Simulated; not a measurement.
# Cu2As2O7N, r2SCAN: a self-consistent calculation at fixed positions

Program: an electronic-structure code (development build), plane waves with its own PAW datasets. The cell is a crystal's, with a point defect. It was generated, and needn't be a real material.

## Input

Lengths are in Å, energies in eV and positions fractional. Keys for the starting density, mixing and convergence are left out.

```yaml
crystal:
  lattice:
    - [3.757686, 4.282014, -0.125376]
    - [3.659443, -4.197764, 0.020696]
    - [1.823659, 0.100543, -4.802922]
  atoms:
    - { symbol: Cu, position: [0.305284, 0.667063, 0.497738] }
    - { symbol: Cu, position: [0.676306, 0.312166, 0.492096] }
    - { symbol: As, position: [0.189605, 0.204336, 0.084893] }
    - { symbol: As, position: [0.817433, 0.784123, 0.876904] }
    - { symbol: O, position: [0.981697, 0.994475, 0.02528] }
    - { symbol: O, position: [0.415467, 0.386039, 0.773309] }
    - { symbol: O, position: [0.612908, 0.615676, 0.230619] }
    - { symbol: O, position: [0.396173, 0.058543, 0.282869] }
    - { symbol: O, position: [0.943236, 0.613278, 0.713499] }
    - { symbol: O, position: [0.614076, 0.94489, 0.697866] }
    - { symbol: O, position: [0.054288, 0.384408, 0.31045] }
    - { symbol: "N", position: [0.182321, 0.727534, 0.027532] }
kpoints:
  mp_grid: { grid: [4, 4, 4], shift: [0.0, 0.0, 0.5] }
magnetization:
  spin_polarized: false
scf:
  occupations: { method: fermi_dirac }
  lower_state_search: "off"
hamiltonian:
  pseudopotentials: { kind: paw }
  xc: r2scan
total_charge: -2
basis:
  ecutwfc: 500
```

## Result

- Free energy: -27324.6026 eV per cell, -2277.0502 eV per atom (its zero depends on the PAW datasets)
- Energy extrapolated to zero smearing: -27324.4940 eV per cell
- Valence electrons: 117
- k-points at the start of the run: 32
- Spin: not polarised

Electrons near each atom are the smooth valence density's integral over a sphere (radii in Å: Cu 1.40, As 1.40, O 0.95, N 1.02). The spheres may overlap, only waves up to 11 Å⁻¹ are summed, and the values aren't ionic charges.

| Atom | Electrons |
|---|---|
| Cu 1 | 18.59 |
| Cu 2 | 18.80 |
| As 3 | 15.85 |
| As 4 | 16.37 |
| O 5 | 5.91 |
| O 6 | 5.79 |
| O 7 | 5.75 |
| O 8 | 5.62 |
| O 9 | 6.04 |
| O 10 | 5.64 |
| O 11 | 5.69 |
| N 12 | 4.42 |

Long-wave Fourier components of the smooth valence density, as its integral over the cell times exp(-iG·r), in electrons:

| h k l | d, Å | Re | Im |
|---|---|---|---|
| 1 0 0 | 5.373 | -3.73 | -3.25 |
| 0 1 0 | 5.325 | -10.2 | 3.81 |
| 0 0 1 | 4.775 | -9.53 | -0.37 |
| 1 0 1 | 4.283 | 7.99 | -3.68 |
| 1 -1 0 | 4.237 | 2.88 | -2.77 |
| 0 1 1 | 4.136 | 5.50 | 3.15 |
| 1 1 1 | 3.465 | -53.5 | -5.27 |
| 1 1 0 | 3.448 | 5.37 | 6.31 |
| 1 -1 1 | 3.224 | 42.7 | -0.41 |
| 0 1 -1 | 3.165 | 34.5 | 3.99 |
| 1 0 -1 | 3.124 | 36.3 | -4.01 |
| 1 -1 -1 | 3.118 | 37.5 | -4.83 |
| 2 0 1 | 2.728 | -4.40 | 1.65 |
| 2 0 0 | 2.687 | -19.0 | -3.26 |

This state isn't known to be the ground state.
